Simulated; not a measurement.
# B4Ag4Ho2, PBE: a self-consistent calculation at fixed positions

Program: an electronic-structure code (development build), plane waves with its own PAW datasets. The cell is a known structure type with other elements put in, at an estimated volume. It was generated, and needn't be a real material.

## Input

Lengths are in Å, energies in eV and positions fractional. Keys for the starting density, mixing and convergence are left out.

```yaml
crystal:
  lattice:
    - [1.91395104, 5.74185313, -4.93772613]
    - [3.82790209, 0.0, 0.0]
    - [-1.91395104, 1.91395104, 4.93772613]
  atoms:
    - { symbol: B, position: [0.3125, 0.375, 0.0625] }
    - { symbol: B, position: [0.8125, 0.375, 0.5625] }
    - { symbol: B, position: [0.1875, 0.625, 0.4375] }
    - { symbol: B, position: [0.6875, 0.625, 0.9375] }
    - { symbol: Ag, position: [0.125, 0.25, 0.625] }
    - { symbol: Ag, position: [0.625, 0.25, 0.125] }
    - { symbol: Ag, position: [0.375, 0.75, 0.875] }
    - { symbol: Ag, position: [0.875, 0.75, 0.375] }
    - { symbol: Ho, position: [0.0, 0.0, 0.0], spin: 4.0 }
    - { symbol: Ho, position: [0.5, 0.0, 0.5], spin: 4.0 }
kpoints:
  mp_grid: { grid: [3, 5, 4], shift: [0.5, 0.5, 0.0] }
magnetization:
  spin_polarized: true
scf:
  occupations: { method: gaussian, width: 0.1556 }
hamiltonian:
  pseudopotentials: { kind: paw }
  xc: pbe
basis:
  ecutwfc: 420
```

## Result

- Free energy: -53620.3899 eV per cell, -5362.0390 eV per atom (its zero depends on the PAW datasets)
- Energy extrapolated to zero smearing: -53620.3295 eV per cell
- Valence electrons: 130
- k-points at the start of the run: 31 (the crystal's symmetry wasn't imposed)
- Spin: collinear
- Total spin moment of the cell: about 7.5 μB

Electrons near each atom are the smooth valence density's integral over a sphere (radii in Å: B 1.15, Ag 1.40, Ho 1.40). The spheres may overlap, only waves up to 11 Å⁻¹ are summed, and the values aren't ionic charges. The spin moments are the program's own, from other spheres that don't overlap.

| Atom | Electrons | Spin moment, μB |
|---|---|---|
| B 1 | 2.62 | 0.01 |
| B 2 | 2.62 | 0.01 |
| B 3 | 2.62 | 0.01 |
| B 4 | 2.62 | 0.01 |
| Ag 5 | 18.56 | 0.01 |
| Ag 6 | 18.56 | 0.01 |
| Ag 7 | 18.56 | 0.01 |
| Ag 8 | 18.56 | 0.01 |
| Ho 9 | 18.84 | 3.68 |
| Ho 10 | 18.84 | 3.67 |

Long-wave Fourier components of the smooth valence density, as its integral over the cell times exp(-iG·r), in electrons:

| h k l | d, Å | Re | Im |
|---|---|---|---|
| 1 0 -1 | 4.938 | -29.7 | 0.00 |
| 0 1 0 | 3.569 | 25.1 | 0.00 |
| 1 1 -1 | 3.569 | 25.1 | 0.00 |
| 2 0 0 | 3.569 | 25.1 | 0.00 |
| 1 0 1 | 3.569 | 25.1 | 0.00 |
| 1 -1 1 | 2.707 | -17.0 | 0.00 |
| 2 1 0 | 2.707 | -17.0 | 0.00 |
| 1 -1 -1 | 2.496 | 26.0 | 0.00 |
| 3 0 -1 | 2.496 | 26.0 | 0.00 |
| 2 1 -2 | 2.496 | 26.0 | 0.00 |
| 0 0 2 | 2.496 | 26.0 | 0.00 |
| 2 0 -2 | 2.469 | 61.9 | 0.00 |
| 2 -1 0 | 2.373 | 63.2 | 0.00 |
| 1 1 1 | 2.373 | 63.2 | 0.00 |

This state isn't known to be the ground state. An open f shell has many self-consistent states, and a run often ends in a higher one.
